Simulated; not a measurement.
# Ru2Te4, a composed functional: a self-consistent calculation at fixed positions

Program: an electronic-structure code (development build), plane waves with its own PAW datasets. The cell is a known structure type with other elements put in, at an estimated volume. It was generated, and needn't be a real material.

## Input

Lengths are in Å, energies in eV and positions fractional. Keys for the starting density, mixing and convergence are left out.

```yaml
crystal:
  lattice:
    - [6.34494257, 0.0, 0.0]
    - [0.0, 6.34494257, 0.0]
    - [0.0, 0.0, 4.38816556]
  atoms:
    - { symbol: Ru, position: [0.0, 0.0, 0.0] }
    - { symbol: Ru, position: [0.5, 0.5, 0.5] }
    - { symbol: Te, position: [0.3058, 0.3058, 0.0] }
    - { symbol: Te, position: [0.1942, 0.8058, 0.5] }
    - { symbol: Te, position: [0.6942, 0.6942, 0.0] }
    - { symbol: Te, position: [0.8058, 0.1942, 0.5] }
kpoints:
  mp_grid: { grid: [3, 3, 4], shift: [0.0, 0.0, 0.0] }
magnetization:
  spin_polarized: false
scf:
  occupations: { method: fermi_dirac, width: 0.0421 }
  lower_state_search: "off"
hamiltonian:
  pseudopotentials: { kind: paw }
  xc: { exchange: { b88: 0.17, rpbe: 0.83 }, correlation: pbesol }
basis:
  ecutwfc: 420
```

## Result

- Free energy: -39794.5882 eV per cell, -6632.4314 eV per atom (its zero depends on the PAW datasets)
- Energy extrapolated to zero smearing: -39794.5735 eV per cell
- Valence electrons: 96
- k-points at the start of the run: 9
- Spin: not polarised

Electrons near each atom are the smooth valence density's integral over a sphere (radii in Å: Ru 1.40, Te 1.40). The spheres may overlap, only waves up to 11 Å⁻¹ are summed, and the values aren't ionic charges.

| Atom | Electrons |
|---|---|
| Ru 1 | 14.94 |
| Ru 2 | 14.94 |
| Te 3 | 14.02 |
| Te 4 | 14.02 |
| Te 5 | 14.02 |
| Te 6 | 14.02 |

Long-wave Fourier components of the smooth valence density, as its integral over the cell times exp(-iG·r), in electrons:

| h k l | d, Å | Re | Im |
|---|---|---|---|
| 1 1 0 | 4.487 | 30.9 | 0.00 |
| 1 -1 0 | 4.487 | 30.9 | 0.00 |
| 0 1 1 | 3.609 | 7.49 | 0.00 |
| 0 1 -1 | 3.609 | 7.49 | 0.00 |
| 1 0 1 | 3.609 | 7.49 | 0.00 |
| 1 0 -1 | 3.609 | 7.49 | 0.00 |
| 0 2 0 | 3.172 | -9.65 | 0.00 |
| 2 0 0 | 3.172 | -9.65 | 0.00 |
| 1 1 1 | 3.137 | -34.2 | 0.00 |
| 1 1 -1 | 3.137 | -34.2 | 0.00 |
| 1 -1 1 | 3.137 | 34.2 | 0.00 |
| 1 -1 -1 | 3.137 | 34.2 | 0.00 |
| 1 2 0 | 2.837 | 21.6 | 0.00 |
| 1 -2 0 | 2.837 | -21.6 | 0.00 |

This state isn't known to be the ground state.
